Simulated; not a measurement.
# P2Au2F2, r2SCAN: a self-consistent calculation at fixed positions

Program: an electronic-structure code (development build), plane waves with its own PAW datasets. The cell is a known structure type with other elements put in, at an estimated volume. It was generated, and needn't be a real material.

## Input

Lengths are in Å, energies in eV and positions fractional. Keys for the starting density, mixing and convergence are left out.

```yaml
crystal:
  lattice:
    - [3.860703, 0.0, 0.0]
    - [-1.930352, 3.343469, 0.0]
    - [0.0, 0.0, 7.157534]
  atoms:
    - { symbol: P, position: [0.3333, 0.6667, 0.75] }
    - { symbol: P, position: [0.6666, 0.3333, 0.25] }
    - { symbol: Au, position: [0.3333, 0.6667, 0.25] }
    - { symbol: Au, position: [0.6666, 0.3333, 0.75] }
    - { symbol: F, position: [0.0, 0.0, 0.0] }
    - { symbol: F, position: [0.0, 0.0, 0.5] }
kpoints:
  mp_grid: { grid: [5, 5, 3], shift: [0.0, 0.0, 0.5] }
magnetization:
  spin_polarized: false
scf:
  occupations: { method: fermi_dirac }
  lower_state_search: "off"
hamiltonian:
  pseudopotentials: { kind: paw }
  xc: r2scan
basis:
  ecutwfc: 500
```

## Result

- Free energy: -29458.8940 eV per cell, -4909.8157 eV per atom (its zero depends on the PAW datasets)
- Energy extrapolated to zero smearing: -29458.8363 eV per cell
- Valence electrons: 62
- k-points at the start of the run: 18
- Spin: not polarised

Electrons near each atom are the smooth valence density's integral over a sphere (radii in Å: P 1.39, Au 1.40, F 0.96). The spheres may overlap, only waves up to 11 Å⁻¹ are summed, and the values aren't ionic charges.

| Atom | Electrons |
|---|---|
| P 1 | 4.92 |
| P 2 | 4.92 |
| Au 3 | 18.21 |
| Au 4 | 18.21 |
| F 5 | 6.63 |
| F 6 | 6.63 |

Long-wave Fourier components of the smooth valence density, as its integral over the cell times exp(-iG·r), in electrons:

| h k l | d, Å | Re | Im |
|---|---|---|---|
| 0 0 2 | 3.579 | -19.4 | 0.00 |
| 0 1 0 | 3.344 | -3.09 | 0.00 |
| 1 0 0 | 3.344 | -3.09 | 0.00 |
| 1 -1 0 | 3.344 | -3.09 | 0.00 |
| 0 1 1 | 3.029 | 17.5 | 0.00 |
| 0 1 -1 | 3.029 | -17.5 | 0.00 |
| 1 0 1 | 3.029 | -17.5 | -0.01 |
| 1 0 -1 | 3.029 | 17.5 | 0.01 |
| 1 -1 1 | 3.029 | 17.5 | 0.01 |
| 1 -1 -1 | 3.029 | -17.5 | -0.01 |
| 0 1 2 | 2.443 | 20.1 | 0.00 |
| 0 1 -2 | 2.443 | 20.1 | 0.00 |
| 1 0 2 | 2.443 | 20.1 | 0.00 |
| 1 0 -2 | 2.443 | 20.1 | 0.00 |

This state isn't known to be the ground state.
